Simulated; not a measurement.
# CdSe, r2SCAN: a self-consistent calculation at fixed positions

Program: an electronic-structure code (development build), plane waves with its own PAW datasets. The cell is a known structure type with other elements put in, at an estimated volume. It was generated, and needn't be a real material.

## Input

Lengths are in Å, energies in eV and positions fractional. Keys for the starting density, mixing and convergence are left out.

```yaml
crystal:
  lattice:
    - [0.0, 3.080164, 3.080164]
    - [3.080164, 0.0, 3.080164]
    - [3.080164, 3.080164, 0.0]
  atoms:
    - { symbol: Cd, position: [0.25, 0.25, 0.25] }
    - { symbol: Se, position: [0.0, 0.0, 0.0] }
kpoints:
  mp_grid: { grid: [5, 5, 5], shift: [0.0, 0.0, 0.0] }
magnetization:
  spin_polarized: false
scf:
  occupations: { method: methfessel_paxton, width: 0.0296 }
  lower_state_search: "off"
hamiltonian:
  pseudopotentials: { kind: paw }
  xc: r2scan
basis:
  ecutwfc: 500
```

## Result

- Free energy: -13747.8246 eV per cell, -6873.9123 eV per atom (its zero depends on the PAW datasets)
- Energy extrapolated to zero smearing: -13747.8246 eV per cell
- Valence electrons: 36
- k-points at the start of the run: 10
- Spin: not polarised

Electrons near each atom are the smooth valence density's integral over a sphere (radii in Å: Cd 1.40, Se 1.40). The spheres may overlap, only waves up to 11 Å⁻¹ are summed, and the values aren't ionic charges.

| Atom | Electrons |
|---|---|
| Cd 1 | 18.64 |
| Se 2 | 15.13 |

Long-wave Fourier components of the smooth valence density, as its integral over the cell times exp(-iG·r), in electrons:

| h k l | d, Å | Re | Im |
|---|---|---|---|
| 0 0 1 | 3.557 | 12.1 | -14.8 |
| 0 1 0 | 3.557 | 12.1 | -14.8 |
| 1 0 0 | 3.557 | 12.1 | -14.8 |
| 1 1 1 | 3.557 | 12.1 | 14.8 |
| 0 1 1 | 3.080 | -2.60 | 0.00 |
| 1 0 1 | 3.080 | -2.60 | 0.00 |
| 1 1 0 | 3.080 | -2.60 | 0.00 |
| 0 1 -1 | 2.178 | 18.7 | 0.00 |
| 1 0 -1 | 2.178 | 18.7 | 0.00 |
| 1 1 2 | 2.178 | 18.7 | 0.00 |
| 1 -1 0 | 2.178 | 18.7 | 0.00 |
| 1 2 1 | 2.178 | 18.7 | 0.00 |
| 2 1 1 | 2.178 | 18.7 | 0.00 |
| 0 1 2 | 1.857 | 7.15 | 8.42 |

This state isn't known to be the ground state.
